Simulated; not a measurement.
# Yb2S6Pr2, PBE: a self-consistent calculation at fixed positions

Program: an electronic-structure code (development build), plane waves with its own PAW datasets. The cell is a known structure type with other elements put in, at an estimated volume. It was generated, and needn't be a real material.

## Input

Lengths are in Å, energies in eV and positions fractional. Keys for the starting density, mixing and convergence are left out.

```yaml
crystal:
  lattice:
    - [3.914592, 0.0, 0.0]
    - [1.957296, -6.301178, 0.0]
    - [0.0, 0.0, -9.491673]
  atoms:
    - { symbol: Yb, position: [0.0, 0.0, 0.0] }
    - { symbol: Yb, position: [0.0, 0.0, 0.5] }
    - { symbol: S, position: [0.3585, 0.283, 0.9389] }
    - { symbol: S, position: [0.6415, 0.717, 0.4389] }
    - { symbol: S, position: [0.6415, 0.717, 0.0611] }
    - { symbol: S, position: [0.3585, 0.283, 0.5611] }
    - { symbol: S, position: [0.0835, 0.833, 0.75] }
    - { symbol: S, position: [0.9165, 0.167, 0.25] }
    - { symbol: Pr, position: [0.74651, 0.50698, 0.75] }
    - { symbol: Pr, position: [0.25349, 0.49302, 0.25] }
kpoints:
  mp_grid: { grid: [5, 3, 2], shift: [0.0, 0.0, 0.5] }
magnetization:
  spin_polarized: false
scf:
  occupations: { method: fermi_dirac, width: 0.0196 }
  lower_state_search: "off"
hamiltonian:
  pseudopotentials: { kind: paw }
  xc: pbe
basis:
  ecutwfc: 420
```

## Result

- Free energy: -46888.9533 eV per cell, -4688.8953 eV per atom (its zero depends on the PAW datasets)
- Energy extrapolated to zero smearing: -46888.9196 eV per cell
- Valence electrons: 110
- k-points at the start of the run: 8
- Spin: not polarised

Electrons near each atom are the smooth valence density's integral over a sphere (radii in Å: Yb 1.40, S 1.32, Pr 1.40). The spheres may overlap, only waves up to 11 Å⁻¹ are summed, and the values aren't ionic charges.

| Atom | Electrons |
|---|---|
| Yb 1 | 22.13 |
| Yb 2 | 22.13 |
| S 3 | 5.33 |
| S 4 | 5.33 |
| S 5 | 5.33 |
| S 6 | 5.33 |
| S 7 | 5.43 |
| S 8 | 5.43 |
| Pr 9 | 10.28 |
| Pr 10 | 10.28 |

Long-wave Fourier components of the smooth valence density, as its integral over the cell times exp(-iG·r), in electrons:

| h k l | d, Å | Re | Im |
|---|---|---|---|
| 0 1 0 | 6.301 | 23.4 | 0.00 |
| 0 1 1 | 5.250 | -2.13 | 0.00 |
| 0 1 -1 | 5.250 | 2.13 | 0.00 |
| 0 0 2 | 4.746 | 26.3 | 0.00 |
| 0 1 2 | 3.791 | 45.7 | 0.00 |
| 0 1 -2 | 3.791 | 45.7 | 0.00 |
| 1 0 0 | 3.738 | 33.4 | 0.00 |
| 1 1 0 | 3.738 | 33.4 | 0.00 |
| 1 0 1 | 3.478 | -6.04 | 0.00 |
| 1 0 -1 | 3.478 | 6.04 | 0.00 |
| 1 1 1 | 3.478 | 6.04 | 0.00 |
| 1 1 -1 | 3.478 | -6.04 | 0.00 |
| 0 2 0 | 3.151 | 32.1 | 0.00 |
| 0 2 1 | 2.990 | -5.19 | 0.00 |

This state isn't known to be the ground state.
